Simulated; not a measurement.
# Ti6C4Al2, PBE: a self-consistent calculation at fixed positions

Program: an electronic-structure code (development build), plane waves with its own PAW datasets. The cell is strained, with displaced atoms. It was generated, and needn't be a real material.

## Input

Lengths are in Å, energies in eV and positions fractional. Keys for the starting density, mixing and convergence are left out.

```yaml
crystal:
  lattice:
    - [1.551999, 2.686734, 0.00133]
    - [-1.542951, 2.68151, -0.003179]
    - [0.027489, -0.006508, 18.793721]
  atoms:
    - { symbol: Ti, position: [0.056359, 0.967966, 0.003322] }
    - { symbol: Ti, position: [0.996024, 0.000836, 0.511254] }
    - { symbol: C, position: [0.351792, 0.393855, 0.560847] }
    - { symbol: C, position: [0.617012, 0.64087, 0.066854] }
    - { symbol: C, position: [0.340573, 0.321023, 0.926427] }
    - { symbol: C, position: [0.622949, 0.712682, 0.419621] }
    - { symbol: Ti, position: [0.280147, 0.390327, 0.125303] }
    - { symbol: Ti, position: [0.611266, 0.735948, 0.617995] }
    - { symbol: Ti, position: [0.279659, 0.345769, 0.379571] }
    - { symbol: Ti, position: [0.697788, 0.633073, 0.871014] }
    - { symbol: Al, position: [0.944422, 0.037215, 0.268547] }
    - { symbol: Al, position: [0.016722, 0.945259, 0.761838] }
kpoints:
  mp_grid: { grid: [7, 7, 1], shift: [0.0, 0.5, 0.0] }
magnetization:
  spin_polarized: false
scf:
  occupations: { method: fermi_dirac }
  lower_state_search: "off"
hamiltonian:
  pseudopotentials: { kind: paw }
  xc: pbe
basis:
  ecutwfc: 420
```

## Result

- Free energy: -17082.5132 eV per cell, -1423.5428 eV per atom (its zero depends on the PAW datasets)
- Energy extrapolated to zero smearing: -17082.4438 eV per cell
- Valence electrons: 94
- k-points at the start of the run: 25
- Spin: not polarised

Electrons near each atom are the smooth valence density's integral over a sphere (radii in Å: Ti 1.40, C 1.06, Al 1.40). The spheres may overlap, only waves up to 11 Å⁻¹ are summed, and the values aren't ionic charges.

| Atom | Electrons |
|---|---|
| Ti 1 | 11.48 |
| Ti 2 | 11.76 |
| C 3 | 4.25 |
| C 4 | 4.08 |
| C 5 | 3.92 |
| C 6 | 4.05 |
| Ti 7 | 11.27 |
| Ti 8 | 11.41 |
| Ti 9 | 11.85 |
| Ti 10 | 11.42 |
| Al 11 | 2.01 |
| Al 12 | 2.03 |

Long-wave Fourier components of the smooth valence density, as its integral over the cell times exp(-iG·r), in electrons:

| h k l | d, Å | Re | Im |
|---|---|---|---|
| 0 0 1 | 18.794 | -0.90 | 0.37 |
| 0 0 2 | 9.397 | 28.1 | -0.27 |
| 0 0 3 | 6.265 | -1.75 | 1.05 |
| 0 0 4 | 4.698 | -19.0 | -6.58 |
| 0 0 5 | 3.759 | 3.10 | 2.81 |
| 0 0 6 | 3.132 | 2.59 | -5.81 |
| 1 0 0 | 2.685 | -1.80 | -5.17 |
| 0 0 7 | 2.685 | 3.92 | 3.85 |
| 1 1 0 | 2.684 | -3.43 | -1.49 |
| 0 1 0 | 2.677 | -4.64 | 3.65 |
| 1 0 1 | 2.659 | -11.7 | -3.56 |
| 1 1 -1 | 2.657 | -10.1 | -2.18 |
| 1 0 -1 | 2.657 | 15.5 | 1.34 |
| 1 1 1 | 2.657 | 13.2 | -0.27 |

This state isn't known to be the ground state.
